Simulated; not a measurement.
# Pr3Zn3Ag3Co, PBE: a self-consistent calculation at fixed positions

Program: an electronic-structure code (development build), plane waves with its own PAW datasets. The cell is a crystal's, with a point defect. It was generated, and needn't be a real material.

## Input

Lengths are in Å, energies in eV and positions fractional. Keys for the starting density, mixing and convergence are left out.

```yaml
crystal:
  lattice:
    - [7.77984, 0.147823, -0.102615]
    - [-3.761902, 6.740595, -0.07308]
    - [-0.056285, -0.078781, 4.512741]
  atoms:
    - { symbol: Pr, position: [0.603155, 0.995495, 0.00077] }
    - { symbol: Pr, position: [0.422738, 0.394873, 0.989565] }
    - { symbol: Pr, position: [0.971831, 0.558044, 0.020554] }
    - { symbol: Zn, position: [0.226208, 0.994907, 0.47776] }
    - { symbol: Zn, position: [0.739063, 0.730506, 0.484208] }
    - { symbol: Zn, position: [0.007011, 0.220869, 0.514903] }
    - { symbol: Ag, position: [0.994599, 0.000961, 0.996084] }
    - { symbol: Ag, position: [0.65224, 0.35722, 0.48662] }
    - { symbol: Ag, position: [0.326774, 0.662381, 0.488757] }
    - { symbol: Co, position: [0.25937, 0.971662, 0.908671] }
kpoints:
  mp_grid: { grid: [3, 3, 4], shift: [0.5, 0.0, 0.0] }
magnetization:
  spin_polarized: false
scf:
  occupations: { method: fermi_dirac }
  lower_state_search: "off"
hamiltonian:
  pseudopotentials: { kind: paw }
  xc: pbe
basis:
  ecutwfc: 420
```

## Result

- Free energy: -58656.3162 eV per cell, -5865.6316 eV per atom (its zero depends on the PAW datasets)
- Energy extrapolated to zero smearing: -58655.5551 eV per cell
- Valence electrons: 149
- k-points at the start of the run: 19
- Spin: not polarised

Electrons near each atom are the smooth valence density's integral over a sphere (radii in Å: Pr 1.40, Zn 1.40, Ag 1.40, Co 1.39). The spheres may overlap, only waves up to 11 Å⁻¹ are summed, and the values aren't ionic charges.

| Atom | Electrons |
|---|---|
| Pr 1 | 10.42 |
| Pr 2 | 10.37 |
| Pr 3 | 10.35 |
| Zn 4 | 11.66 |
| Zn 5 | 11.04 |
| Zn 6 | 11.02 |
| Ag 7 | 18.24 |
| Ag 8 | 18.14 |
| Ag 9 | 18.02 |
| Co 10 | 17.22 |

Long-wave Fourier components of the smooth valence density, as its integral over the cell times exp(-iG·r), in electrons:

| h k l | d, Å | Re | Im |
|---|---|---|---|
| 1 0 0 | 6.862 | 2.76 | -13.6 |
| 0 1 0 | 6.808 | 17.1 | 1.96 |
| 1 -1 0 | 6.646 | 7.70 | -18.1 |
| 0 0 1 | 4.510 | -7.54 | 3.94 |
| 1 1 0 | 3.984 | 29.3 | -21.6 |
| 2 -1 0 | 3.887 | 12.0 | 12.6 |
| 1 -2 0 | 3.858 | 21.5 | -5.62 |
| 1 0 -1 | 3.838 | 5.82 | -8.15 |
| 0 1 -1 | 3.821 | 26.7 | -9.82 |
| 1 -1 -1 | 3.739 | 1.36 | -9.07 |
| 1 -1 1 | 3.725 | 10.4 | -9.41 |
| 1 0 1 | 3.702 | 21.2 | -7.10 |
| 0 1 1 | 3.700 | 28.5 | 7.43 |
| 2 0 0 | 3.431 | -9.04 | -2.35 |

This state isn't known to be the ground state.
